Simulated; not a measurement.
# Pt4Nb2, r2SCAN: a self-consistent calculation at fixed positions

Program: an electronic-structure code (development build), plane waves with its own PAW datasets. The cell is strained, with displaced atoms. It was generated, and needn't be a real material.

## Input

Lengths are in Å, energies in eV and positions fractional. Keys for the starting density, mixing and convergence are left out.

```yaml
crystal:
  lattice:
    - [2.751817, 0.004018, 3.908999]
    - [2.721343, -0.022351, -3.887395]
    - [1.34683, 4.147116, -1.929584]
  atoms:
    - { symbol: Pt, position: [0.491423, 0.136811, 0.696507] }
    - { symbol: Pt, position: [0.996034, 0.669501, 0.655492] }
    - { symbol: Pt, position: [0.990422, 0.320101, 0.329696] }
    - { symbol: Pt, position: [0.495019, 0.841644, 0.342441] }
    - { symbol: Nb, position: [0.000872, 0.997461, 0.00031] }
    - { symbol: Nb, position: [0.487386, 0.518068, 0.991358] }
kpoints:
  mp_grid: { grid: [4, 5, 4], shift: [0.0, 0.0, 0.5] }
magnetization:
  spin_polarized: false
scf:
  occupations: { method: cold, width: 0.2386 }
  lower_state_search: "off"
hamiltonian:
  pseudopotentials: { kind: paw }
  xc: r2scan
basis:
  ecutwfc: 500
```

## Result

- Free energy: -59278.2957 eV per cell, -9879.7160 eV per atom (its zero depends on the PAW datasets)
- Energy extrapolated to zero smearing: -59278.2945 eV per cell
- Valence electrons: 98
- k-points at the start of the run: 40
- Spin: not polarised

Electrons near each atom are the smooth valence density's integral over a sphere (radii in Å: Pt 1.40, Nb 1.40). The spheres may overlap, only waves up to 11 Å⁻¹ are summed, and the values aren't ionic charges.

| Atom | Electrons |
|---|---|
| Pt 1 | 17.40 |
| Pt 2 | 17.38 |
| Pt 3 | 17.34 |
| Pt 4 | 17.39 |
| Nb 5 | 11.63 |
| Nb 6 | 11.63 |

Long-wave Fourier components of the smooth valence density, as the integral over the cell of the density times exp(-iG·r), in electrons:

| h k l | d, Å | Re | Im |
|---|---|---|---|
| 1 0 0 | 4.496 | 0.04 | -0.81 |
| 0 0 1 | 4.158 | -8.14 | 1.29 |
| 0 1 0 | 3.948 | 3.87 | 1.83 |
| 0 1 1 | 3.917 | -1.85 | -1.13 |
| 1 -1 0 | 3.539 | -10.6 | 1.64 |
| 1 -1 -1 | 3.520 | -8.15 | 0.29 |
| 1 0 -1 | 3.055 | -2.41 | 1.44 |
| 1 0 1 | 3.050 | -1.10 | -2.78 |
| 1 1 0 | 2.605 | -8.36 | -2.04 |
| 1 1 1 | 2.594 | -7.05 | -0.96 |
| 0 1 -1 | 2.365 | 0.63 | -2.41 |
| 0 1 2 | 2.345 | 0.12 | 5.02 |
| 1 -2 -1 | 2.340 | 0.32 | -2.99 |
| 2 -1 0 | 2.268 | 1.68 | -1.63 |

This state isn't known to be the ground state.
